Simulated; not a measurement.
# Ca2Tl4, PBE: a self-consistent calculation at fixed positions

Program: an electronic-structure code (development build), plane waves with its own PAW datasets. The cell is a known structure type with other elements put in, at an estimated volume. It was generated, and needn't be a real material.

## Input

Lengths are in Å, energies in eV and positions fractional. Keys for the starting density, mixing and convergence are left out.

```yaml
crystal:
  lattice:
    - [-2.530898, 4.032744, 4.433918]
    - [5.061796, 0.0, 0.0]
    - [2.530898, 4.032744, -4.433918]
  atoms:
    - { symbol: Ca, position: [0.8, 0.55, 0.7] }
    - { symbol: Ca, position: [0.2, 0.45, 0.3] }
    - { symbol: Tl, position: [0.22, 0.16, 0.9] }
    - { symbol: Tl, position: [0.6, 0.16, 0.28] }
    - { symbol: Tl, position: [0.78, 0.84, 0.1] }
    - { symbol: Tl, position: [0.4, 0.84, 0.72] }
kpoints:
  mp_grid: { grid: [3, 4, 3], shift: [0.0, 0.5, 0.0] }
magnetization:
  spin_polarized: false
scf:
  occupations: { method: fermi_dirac }
  lower_state_search: "off"
hamiltonian:
  pseudopotentials: { kind: paw }
  xc: pbe
basis:
  ecutwfc: 420
```

## Result

- Free energy: -49411.5860 eV per cell, -8235.2643 eV per atom (its zero depends on the PAW datasets)
- Energy extrapolated to zero smearing: -49411.5293 eV per cell
- Valence electrons: 72
- k-points at the start of the run: 12
- Spin: not polarised

Electrons near each atom are the smooth valence density's integral over a sphere (radii in Å: Ca 1.40, Tl 1.40). The spheres may overlap, only waves up to 11 Å⁻¹ are summed, and the values aren't ionic charges.

| Atom | Electrons |
|---|---|
| Ca 1 | 8.33 |
| Ca 2 | 8.33 |
| Tl 3 | 11.36 |
| Tl 4 | 11.36 |
| Tl 5 | 11.36 |
| Tl 6 | 11.36 |

Long-wave Fourier components of the smooth valence density, as its integral over the cell times exp(-iG·r), in electrons:

| h k l | d, Å | Re | Im |
|---|---|---|---|
| 0 0 1 | 5.967 | 8.46 | 0.00 |
| 1 0 0 | 5.967 | -8.46 | 0.00 |
| 1 0 -1 | 4.434 | -4.54 | 0.00 |
| 0 1 0 | 4.396 | 6.72 | 0.00 |
| 1 -1 -1 | 4.396 | 6.71 | 0.00 |
| 1 0 1 | 4.033 | 12.5 | 0.00 |
| 0 1 -1 | 3.082 | 16.2 | 0.00 |
| 1 1 0 | 3.082 | -16.2 | 0.00 |
| 1 -1 -2 | 3.082 | 16.1 | 0.00 |
| 2 -1 -1 | 3.082 | -16.1 | 0.00 |
| 0 0 2 | 2.983 | -17.5 | 0.00 |
| 2 0 0 | 2.983 | -17.5 | 0.00 |
| 0 1 2 | 2.972 | 21.1 | 0.00 |
| 1 1 1 | 2.972 | 21.1 | 0.00 |

This state isn't known to be the ground state.
